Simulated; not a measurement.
# Cu2Al2S4, r2SCAN: a self-consistent calculation at fixed positions

Program: an electronic-structure code (development build), plane waves with its own PAW datasets. The cell is disordered. It was generated, and needn't be a real material.

## Input

Lengths are in Å, energies in eV and positions fractional. Keys for the starting density, mixing and convergence are left out.

```yaml
crystal:
  lattice:
    - [5.20337, 0.032668, 0.539894]
    - [0.822761, 5.83069, 0.004039]
    - [0.400034, 0.308118, 5.394381]
  atoms:
    - { symbol: Cu, position: [0.87459, 0.057667, 0.022897] }
    - { symbol: Cu, position: [0.851747, 0.256572, 0.512304] }
    - { symbol: Al, position: [0.69201, 0.619885, 0.15979] }
    - { symbol: Al, position: [0.23833, 0.520401, 0.996472] }
    - { symbol: S, position: [0.330887, 0.412924, 0.48205] }
    - { symbol: S, position: [0.148138, 0.833252, 0.597359] }
    - { symbol: S, position: [0.400263, 0.090679, 0.827496] }
    - { symbol: S, position: [0.633257, 0.693749, 0.670465] }
kpoints:
  mp_grid: { grid: [4, 3, 4], shift: [0.0, 0.5, 0.0] }
magnetization:
  spin_polarized: false
scf:
  occupations: { method: gaussian, width: 0.0674 }
  lower_state_search: "off"
hamiltonian:
  pseudopotentials: { kind: paw }
  xc: r2scan
basis:
  ecutwfc: 500
```

## Result

- Free energy: -17961.7004 eV per cell, -2245.2126 eV per atom (its zero depends on the PAW datasets)
- Energy extrapolated to zero smearing: -17961.6973 eV per cell
- Valence electrons: 68
- k-points at the start of the run: 26
- Spin: not polarised

Electrons near each atom are the smooth valence density's integral over a sphere (radii in Å: Cu 1.40, Al 1.40, S 1.32). The spheres may overlap, only waves up to 11 Å⁻¹ are summed, and the values aren't ionic charges.

| Atom | Electrons |
|---|---|
| Cu 1 | 18.02 |
| Cu 2 | 18.05 |
| Al 3 | 1.72 |
| Al 4 | 1.70 |
| S 5 | 5.13 |
| S 6 | 5.06 |
| S 7 | 5.10 |
| S 8 | 5.15 |

Long-wave Fourier components of the smooth valence density, as the integral over the cell of the density times exp(-iG·r), in electrons:

| h k l | d, Å | Re | Im |
|---|---|---|---|
| 0 1 0 | 5.821 | 13.2 | -18.6 |
| 0 0 1 | 5.328 | -5.91 | 7.62 |
| 1 0 0 | 5.101 | 15.7 | 19.0 |
| 1 1 0 | 4.124 | 25.1 | -2.75 |
| 1 0 1 | 4.042 | 3.64 | -2.74 |
| 0 1 1 | 4.017 | 15.5 | 9.11 |
| 0 1 -1 | 3.849 | 20.0 | 6.25 |
| 1 -1 0 | 3.602 | -2.52 | 20.1 |
| 1 1 1 | 3.562 | 2.36 | 11.1 |
| 1 0 -1 | 3.408 | -0.46 | 4.41 |
| 1 -1 1 | 3.121 | 19.2 | 2.74 |
| 1 1 -1 | 3.026 | -4.38 | 16.3 |
| 0 2 0 | 2.910 | -4.05 | -8.39 |
| 1 -1 -1 | 2.863 | 11.3 | 5.77 |

This state isn't known to be the ground state.
